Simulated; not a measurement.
# ZnCa2N2, B3LYP: a self-consistent calculation at fixed positions

Program: an electronic-structure code (development build), plane waves with its own PAW datasets. The cell is strained, with displaced atoms. It was generated, and needn't be a real material.

## Input

Lengths are in Å, energies in eV and positions fractional. Keys for the starting density, mixing and convergence are left out.

```yaml
crystal:
  lattice:
    - [-0.055363, 3.608184, 0.073679]
    - [3.519856, -0.055363, -0.035786]
    - [1.795452, 1.646279, -6.363951]
  atoms:
    - { symbol: Zn, position: [0.983444, 0.990804, 0.005356] }
    - { symbol: Ca, position: [0.336779, 0.340597, 0.334475] }
    - { symbol: Ca, position: [0.658581, 0.66002, 0.671385] }
    - { symbol: "N", position: [0.133935, 0.163649, 0.709891] }
    - { symbol: "N", position: [0.861803, 0.862814, 0.290485] }
kpoints:
  mp_grid: { grid: [3, 3, 2], shift: [0, 0, 0] }
magnetization:
  spin_polarized: false
scf:
  occupations: { method: fermi_dirac }
hamiltonian:
  pseudopotentials: { kind: paw }
  xc: b3lyp
basis:
  ecutwfc: 420
```

## Result

The hybrid ran on the mesh above. Its free energy and density were then corrected to a 5×5×3 mesh, by adding the change that a BLYP run showed between the two meshes.

- Free energy: -7747.8001 eV per cell, -1549.5600 eV per atom (its zero depends on the PAW datasets)
- Valence electrons: 42
- k-points at the start of the run: 10
- Spin: not polarised

Electrons near each atom are the smooth valence density's integral over a sphere (radii in Å: Zn 1.40, Ca 1.40, N 1.02). The spheres may overlap, only waves up to 11 Å⁻¹ are summed, and the values aren't ionic charges.

| Atom | Electrons |
|---|---|
| Zn 1 | 11.92 |
| Ca 2 | 8.59 |
| Ca 3 | 8.59 |
| N 4 | 4.83 |
| N 5 | 4.87 |

Long-wave Fourier components of the smooth valence density, as the integral over the cell of the density times exp(-iG·r), in electrons:

| h k l | d, Å | Re | Im |
|---|---|---|---|
| 0 0 1 | 6.378 | 0.07 | -0.20 |
| 1 0 0 | 3.506 | 7.64 | 0.92 |
| 1 0 1 | 3.433 | 7.53 | 0.71 |
| 0 1 1 | 3.408 | 8.16 | -0.09 |
| 0 1 0 | 3.375 | 6.88 | 0.14 |
| 0 0 2 | 3.189 | -4.35 | -0.34 |
| 1 0 -1 | 2.806 | 12.7 | 1.38 |
| 0 1 2 | 2.736 | 12.6 | 0.02 |
| 1 0 2 | 2.696 | 12.2 | -0.01 |
| 0 1 -1 | 2.686 | 12.2 | 1.38 |
| 1 -1 0 | 2.557 | 23.3 | 1.09 |
| 1 1 1 | 2.480 | 22.5 | 0.50 |
| 1 -1 -1 | 2.409 | 1.82 | 0.34 |
| 1 -1 1 | 2.339 | 1.05 | -0.09 |

This state isn't known to be the ground state.
